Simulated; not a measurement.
# In4Sb2, r2SCAN with spin-orbit coupling: a self-consistent calculation at fixed positions

Program: an electronic-structure code (development build), plane waves with its own PAW datasets. The cell is a known structure type with other elements put in, then strained and with its atoms displaced. It was generated, and needn't be a real material.

## Input

Lengths are in Å, energies in eV and positions fractional. Keys for the starting density, mixing and convergence are left out.

```yaml
crystal:
  lattice:
    - [5.253071, 0.048914, -0.010461]
    - [-2.584175, 4.514807, 0.000733]
    - [-0.012493, -0.006203, 6.207619]
  atoms:
    - { symbol: In, position: [0.998005, 0.01299, 0.001743] }
    - { symbol: In, position: [0.011153, 0.003271, 0.491762] }
    - { symbol: In, position: [0.33834, 0.659781, 0.758053] }
    - { symbol: In, position: [0.648885, 0.314661, 0.258235] }
    - { symbol: Sb, position: [0.322254, 0.656285, 0.235726] }
    - { symbol: Sb, position: [0.680122, 0.325794, 0.746955] }
kpoints:
  mp_grid: { grid: [4, 4, 3], shift: [0.5, 0.5, 0.5] }
magnetization:
  noncollinear: true
  spin_orbit: true
scf:
  occupations: { method: gaussian, width: 0.0197 }
hamiltonian:
  pseudopotentials: { kind: paw_fr }
  xc: r2scan
basis:
  ecutwfc: 500
```

## Result

- Free energy: -35384.8958 eV per cell, -5897.4826 eV per atom (its zero depends on the PAW datasets)
- Energy extrapolated to zero smearing: -35384.8952 eV per cell
- Valence electrons: 82
- k-points at the start of the run: 24
- Spin: spinor wavefunctions, with every site's spin moment under 0.01 μB

Electrons near each atom are the smooth valence density's integral over a sphere (radii in Å: In 1.40, Sb 1.40). The spheres may overlap, only waves up to 11 Å⁻¹ are summed, and the values aren't ionic charges.

| Atom | Electrons |
|---|---|
| In 1 | 11.41 |
| In 2 | 11.40 |
| In 3 | 11.43 |
| In 4 | 11.44 |
| Sb 5 | 13.14 |
| Sb 6 | 13.13 |

Long-wave Fourier components of the smooth valence density, as its integral over the cell times exp(-iG·r), in electrons:

| h k l | d, Å | Re | Im |
|---|---|---|---|
| 0 0 1 | 6.208 | 0.92 | -0.65 |
| 1 0 0 | 4.583 | -1.32 | -0.95 |
| 0 1 0 | 4.539 | -1.20 | -2.41 |
| 1 -1 0 | 4.510 | -2.42 | 1.63 |
| 1 0 -1 | 3.695 | 3.83 | -1.19 |
| 1 0 1 | 3.679 | -4.32 | -0.88 |
| 0 1 -1 | 3.667 | -2.71 | 2.02 |
| 0 1 1 | 3.660 | 1.71 | 0.39 |
| 1 -1 -1 | 3.653 | -1.82 | 4.04 |
| 1 -1 1 | 3.644 | 1.18 | 1.96 |
| 0 0 2 | 3.104 | -18.1 | 0.24 |
| 1 1 0 | 2.643 | 42.3 | 1.30 |
| 2 -1 0 | 2.626 | 42.0 | -1.20 |
| 1 -2 0 | 2.601 | 41.6 | -2.50 |

This state isn't known to be the ground state.
